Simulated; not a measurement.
# Se4Nb2Na2, LDA with spin-orbit coupling: a self-consistent calculation at fixed positions

Program: an electronic-structure code (development build), plane waves with its own PAW datasets. The cell is strained, with displaced atoms. It was generated, and needn't be a real material.

## Input

Lengths are in Å, energies in eV and positions fractional. Keys for the starting density, mixing and convergence are left out.

```yaml
crystal:
  lattice:
    - [1.703137, 2.909124, -0.012809]
    - [-1.735612, 2.927874, -0.015385]
    - [0.011384, -0.071958, 15.131794]
  atoms:
    - { symbol: Se, position: [0.240615, 0.351427, 0.133247] }
    - { symbol: Se, position: [0.616324, 0.727643, 0.628377] }
    - { symbol: Se, position: [0.26704, 0.307117, 0.341307] }
    - { symbol: Se, position: [0.611262, 0.673526, 0.860613] }
    - { symbol: Nb, position: [0.000143, 0.99388, 0.251838], spin: 1, spin_axis: [0.00075, -0.00476, 0.99999] }
    - { symbol: Nb, position: [0.012371, 0.021555, 0.754762], spin: 1, spin_axis: [0.00075, -0.00476, 0.99999] }
    - { symbol: Na, position: [0.03454, 0.962418, 0.003312] }
    - { symbol: Na, position: [0.057273, 0.985091, 0.508331] }
kpoints:
  mp_grid: { grid: [6, 6, 2], shift: [0.5, 0.5, 0.5] }
magnetization:
  noncollinear: true
  spin_orbit: true
scf:
  occupations: { method: fermi_dirac, width: 0.0669 }
hamiltonian:
  pseudopotentials: { kind: paw_fr }
  xc: lda
basis:
  ecutwfc: 420
```

## Result

- Free energy: -33359.8457 eV per cell, -4169.9807 eV per atom (its zero depends on the PAW datasets)
- Energy extrapolated to zero smearing: -33359.8426 eV per cell
- Valence electrons: 108
- k-points at the start of the run: 72
- Spin: spinor wavefunctions, with every site's spin moment under 0.01 μB

Electrons near each atom are the smooth valence density's integral over a sphere (radii in Å: Se 1.40, Nb 1.40, Na 1.40). The spheres may overlap, only waves up to 11 Å⁻¹ are summed, and the values aren't ionic charges.

| Atom | Electrons |
|---|---|
| Se 1 | 15.22 |
| Se 2 | 15.16 |
| Se 3 | 15.66 |
| Se 4 | 15.35 |
| Nb 5 | 11.86 |
| Nb 6 | 11.43 |
| Na 7 | 8.45 |
| Na 8 | 8.46 |

Long-wave Fourier components of the smooth valence density, as its integral over the cell times exp(-iG·r), in electrons:

| h k l | d, Å | Re | Im |
|---|---|---|---|
| 0 0 1 | 15.131 | 1.42 | -1.19 |
| 0 0 2 | 7.566 | -17.4 | -1.78 |
| 0 0 3 | 5.044 | 0.37 | 6.50 |
| 0 0 4 | 3.783 | -13.4 | -13.7 |
| 0 0 5 | 3.026 | -4.33 | 2.08 |
| 0 1 0 | 2.977 | 9.65 | 2.99 |
| 1 0 0 | 2.949 | 9.09 | -11.7 |
| 0 1 -1 | 2.924 | 24.3 | -3.77 |
| 1 1 0 | 2.918 | -0.95 | -11.4 |
| 0 1 1 | 2.918 | -33.0 | 2.46 |
| 1 0 -1 | 2.896 | 28.3 | 10.4 |
| 1 0 1 | 2.892 | -24.9 | -12.4 |
| 1 1 -1 | 2.871 | -22.1 | -6.01 |
| 1 1 1 | 2.860 | 26.3 | 11.1 |

This state isn't known to be the ground state.
